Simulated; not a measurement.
# Te4In4Au4, a composed functional: a self-consistent calculation at fixed positions

Program: an electronic-structure code (development build), plane waves with its own PAW datasets. The cell is a known structure type with other elements put in, at an estimated volume. It was generated, and needn't be a real material.

## Input

Lengths are in Å, energies in eV and positions fractional. Keys for the starting density, mixing and convergence are left out.

```yaml
crystal:
  lattice:
    - [6.929027, 0.0, 0.0]
    - [0.0, 7.143026, 0.0]
    - [3.283916, 0.0, 6.969489]
  atoms:
    - { symbol: Te, position: [0.7758, 0.1308, 0.4414] }
    - { symbol: Te, position: [0.7242, 0.6308, 0.0586] }
    - { symbol: Te, position: [0.2242, 0.8692, 0.5586] }
    - { symbol: Te, position: [0.2758, 0.3692, 0.9414] }
    - { symbol: In, position: [0.8575, 0.3006, 0.1181] }
    - { symbol: In, position: [0.6425, 0.8006, 0.3819] }
    - { symbol: In, position: [0.1425, 0.6994, 0.8819] }
    - { symbol: In, position: [0.3575, 0.1994, 0.6181] }
    - { symbol: Au, position: [0.767, 0.1026, 0.9163] }
    - { symbol: Au, position: [0.733, 0.6026, 0.5837] }
    - { symbol: Au, position: [0.233, 0.8974, 0.0837] }
    - { symbol: Au, position: [0.267, 0.3974, 0.4163] }
kpoints:
  mp_grid: { grid: [3, 3, 3], shift: [0.5, 0.5, 0.5] }
magnetization:
  spin_polarized: false
scf:
  occupations: { method: methfessel_paxton, width: 0.0113 }
  lower_state_search: "off"
hamiltonian:
  pseudopotentials: { kind: paw }
  xc: { exchange: pbe, correlation: pbe }
basis:
  ecutwfc: 420
```

## Result

- Free energy: -102903.8306 eV per cell, -8575.3192 eV per atom (its zero depends on the PAW datasets)
- Energy extrapolated to zero smearing: -102903.8306 eV per cell
- Valence electrons: 192
- k-points at the start of the run: 10
- Spin: not polarised

Electrons near each atom are the smooth valence density's integral over a sphere (radii in Å: Te 1.40, In 1.40, Au 1.40). The spheres may overlap, only waves up to 11 Å⁻¹ are summed, and the values aren't ionic charges.

| Atom | Electrons |
|---|---|
| Te 1 | 14.27 |
| Te 2 | 14.27 |
| Te 3 | 14.27 |
| Te 4 | 14.27 |
| In 5 | 11.82 |
| In 6 | 11.82 |
| In 7 | 11.82 |
| In 8 | 11.82 |
| Au 9 | 17.85 |
| Au 10 | 17.85 |
| Au 11 | 17.85 |
| Au 12 | 17.85 |

Long-wave Fourier components of the smooth valence density, as its integral over the cell times exp(-iG·r), in electrons:

| h k l | d, Å | Re | Im |
|---|---|---|---|
| 1 0 1 | 6.140 | 27.8 | 0.00 |
| 0 1 1 | 4.988 | 1.63 | 0.00 |
| 0 1 -1 | 4.988 | 1.63 | 0.00 |
| 1 1 0 | 4.711 | 3.03 | 0.00 |
| 1 -1 0 | 4.711 | 3.03 | 0.00 |
| 1 1 1 | 4.656 | 4.11 | 0.00 |
| 1 -1 1 | 4.656 | -4.11 | 0.00 |
| 1 0 -1 | 3.906 | 7.92 | 0.00 |
| 0 2 0 | 3.571 | -16.3 | 0.00 |
| 0 0 2 | 3.485 | 61.0 | 0.00 |
| 1 1 -1 | 3.427 | 30.7 | 0.00 |
| 1 -1 -1 | 3.427 | -30.7 | 0.00 |
| 1 1 2 | 3.364 | -57.0 | 0.00 |
| 1 -1 2 | 3.364 | -57.0 | 0.00 |

This state isn't known to be the ground state.
